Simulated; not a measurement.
# Pr4Co4Si2C2, a composed functional: a self-consistent calculation at fixed positions

Program: an electronic-structure code (development build), plane waves with its own PAW datasets. The cell is a slab in vacuum. It was generated, and needn't be a real material.

## Input

Lengths are in Å, energies in eV and positions fractional. Keys for the starting density, mixing and convergence are left out.

```yaml
crystal:
  lattice:
    - [5.653255, 0.0, 0.0]
    - [-2.428205, -5.267322, 0.0]
    - [0.0, 0.0, 15.892193]
  atoms:
    - { symbol: Pr, position: [0.17439, 0.832465, 0.20553] }
    - { symbol: Pr, position: [0.98253, 0.014865, 0.454687] }
    - { symbol: Pr, position: [0.614865, 0.336797, 0.05447] }
    - { symbol: Pr, position: [0.431356, 0.508009, 0.28688] }
    - { symbol: Co, position: [0.682674, 0.922841, 0.129043] }
    - { symbol: Co, position: [0.521061, 0.086467, 0.372254] }
    - { symbol: Co, position: [0.110201, 0.293296, 0.140083] }
    - { symbol: Co, position: [0.930357, 0.459462, 0.363368] }
    - { symbol: Si, position: [0.983751, 0.98928, 0.029543] }
    - { symbol: Si, position: [0.818882, 0.201458, 0.25981] }
    - { symbol: C, position: [0.361372, 0.611198, 0.139208] }
    - { symbol: C, position: [0.187722, 0.747018, 0.369944] }
kpoints:
  mp_grid: { grid: [4, 4, 1], shift: [0.5, 0.5, 0.0] }
magnetization:
  spin_polarized: false
scf:
  occupations: { method: fermi_dirac }
  lower_state_search: "off"
hamiltonian:
  pseudopotentials: { kind: paw }
  xc: { exchange: b88, correlation: pbe }
basis:
  ecutwfc: 420
```

## Result

- Free energy: -50153.9446 eV per cell, -4179.4954 eV per atom (its zero depends on the PAW datasets)
- Energy extrapolated to zero smearing: -50152.9581 eV per cell
- Valence electrons: 136
- k-points at the start of the run: 8
- Spin: not polarised

Electrons near each atom are the smooth valence density's integral over a sphere (radii in Å: Pr 1.40, Co 1.39, Si 1.40, C 1.06). The spheres may overlap, only waves up to 11 Å⁻¹ are summed, and the values aren't ionic charges.

| Atom | Electrons |
|---|---|
| Pr 1 | 10.57 |
| Pr 2 | 10.37 |
| Pr 3 | 10.34 |
| Pr 4 | 10.46 |
| Co 5 | 16.96 |
| Co 6 | 16.66 |
| Co 7 | 17.19 |
| Co 8 | 17.36 |
| Si 9 | 3.22 |
| Si 10 | 3.56 |
| C 11 | 3.87 |
| C 12 | 3.81 |

Long-wave Fourier components of the smooth valence density, as its integral over the cell times exp(-iG·r), in electrons:

| h k l | d, Å | Re | Im |
|---|---|---|---|
| 0 0 1 | 15.892 | 3.42 | -92.5 |
| 0 0 2 | 7.946 | -9.39 | -2.44 |
| 0 0 3 | 5.297 | -0.66 | -40.5 |
| 0 1 0 | 5.267 | 8.25 | -16.3 |
| 1 0 0 | 5.134 | 5.00 | 4.24 |
| 0 1 1 | 5.000 | -9.28 | -1.79 |
| 0 1 -1 | 5.000 | 6.25 | -0.94 |
| 1 0 1 | 4.885 | -9.31 | 0.51 |
| 1 0 -1 | 4.885 | -4.71 | 2.56 |
| 1 -1 0 | 4.821 | -13.9 | 13.5 |
| 1 -1 1 | 4.614 | 28.3 | 29.4 |
| 1 -1 -1 | 4.614 | 2.93 | 0.91 |
| 0 1 2 | 4.390 | 14.1 | -15.4 |
| 0 1 -2 | 4.390 | 8.36 | -0.35 |

This state isn't known to be the ground state.
